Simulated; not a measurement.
# PrNi2Si2, PBE: a self-consistent calculation at fixed positions

Program: an electronic-structure code (development build), plane waves with its own PAW datasets. The cell is strained, with displaced atoms. It was generated, and needn't be a real material.

## Input

Lengths are in Å, energies in eV and positions fractional. Keys for the starting density, mixing and convergence are left out.

```yaml
crystal:
  lattice:
    - [-0.020451, 3.929377, -0.003505]
    - [4.306957, -0.020451, 0.053393]
    - [2.079737, 1.958633, -4.978497]
  atoms:
    - { symbol: Pr, position: [0.007904, 0.018277, 0.991753] }
    - { symbol: Ni, position: [0.731457, 0.302982, 0.498061] }
    - { symbol: Ni, position: [0.212492, 0.744377, 0.508824] }
    - { symbol: Si, position: [0.416731, 0.43982, 0.203401] }
    - { symbol: Si, position: [0.528438, 0.551345, 0.779709] }
kpoints:
  mp_grid: { grid: [5, 5, 4], shift: [0.0, 0.5, 0.0] }
magnetization:
  spin_polarized: true
scf:
  occupations: { method: gaussian, width: 0.1712 }
hamiltonian:
  pseudopotentials: { kind: paw }
  xc: pbe
basis:
  ecutwfc: 420
```

## Result

- Free energy: -19887.8639 eV per cell, -3977.5728 eV per atom (its zero depends on the PAW datasets)
- Energy extrapolated to zero smearing: -19887.7970 eV per cell
- Valence electrons: 57
- k-points at the start of the run: 51
- Spin: collinear
- Total spin moment of the cell: about 2.0 μB

Electrons near each atom are the smooth valence density's integral over a sphere (radii in Å: Pr 1.40, Ni 1.38, Si 1.40). The spheres may overlap, only waves up to 11 Å⁻¹ are summed, and the values aren't ionic charges. The spin moments are the program's own, from other spheres that don't overlap.

| Atom | Electrons | Spin moment, μB |
|---|---|---|
| Pr 1 | 10.49 | 1.88 |
| Ni 2 | 17.71 | -0.01 |
| Ni 3 | 17.61 | -0.02 |
| Si 4 | 3.60 | -0.01 |
| Si 5 | 3.88 | 0.00 |

Long-wave Fourier components of the smooth valence density, as its integral over the cell times exp(-iG·r), in electrons:

| h k l | d, Å | Re | Im |
|---|---|---|---|
| 0 0 1 | 5.002 | -21.7 | 1.26 |
| 0 1 0 | 3.991 | -1.55 | -0.19 |
| 0 1 1 | 3.920 | 10.0 | -1.45 |
| 1 0 1 | 3.659 | 4.56 | -0.56 |
| 1 0 0 | 3.655 | 5.67 | -0.63 |
| 1 -1 0 | 2.917 | -18.0 | -7.90 |
| 1 1 1 | 2.888 | -19.5 | -0.32 |
| 0 1 -1 | 2.669 | 10.2 | -1.47 |
| 0 1 2 | 2.605 | 2.42 | 0.64 |
| 1 0 2 | 2.545 | 4.75 | 0.41 |
| 1 0 -1 | 2.541 | 1.99 | -0.89 |
| 1 -1 1 | 2.540 | 27.9 | 7.89 |
| 1 1 0 | 2.518 | 28.9 | 0.17 |
| 0 0 2 | 2.501 | 27.7 | -0.77 |

This state isn't known to be the ground state. An open f shell has many self-consistent states, and a run often ends in a higher one.
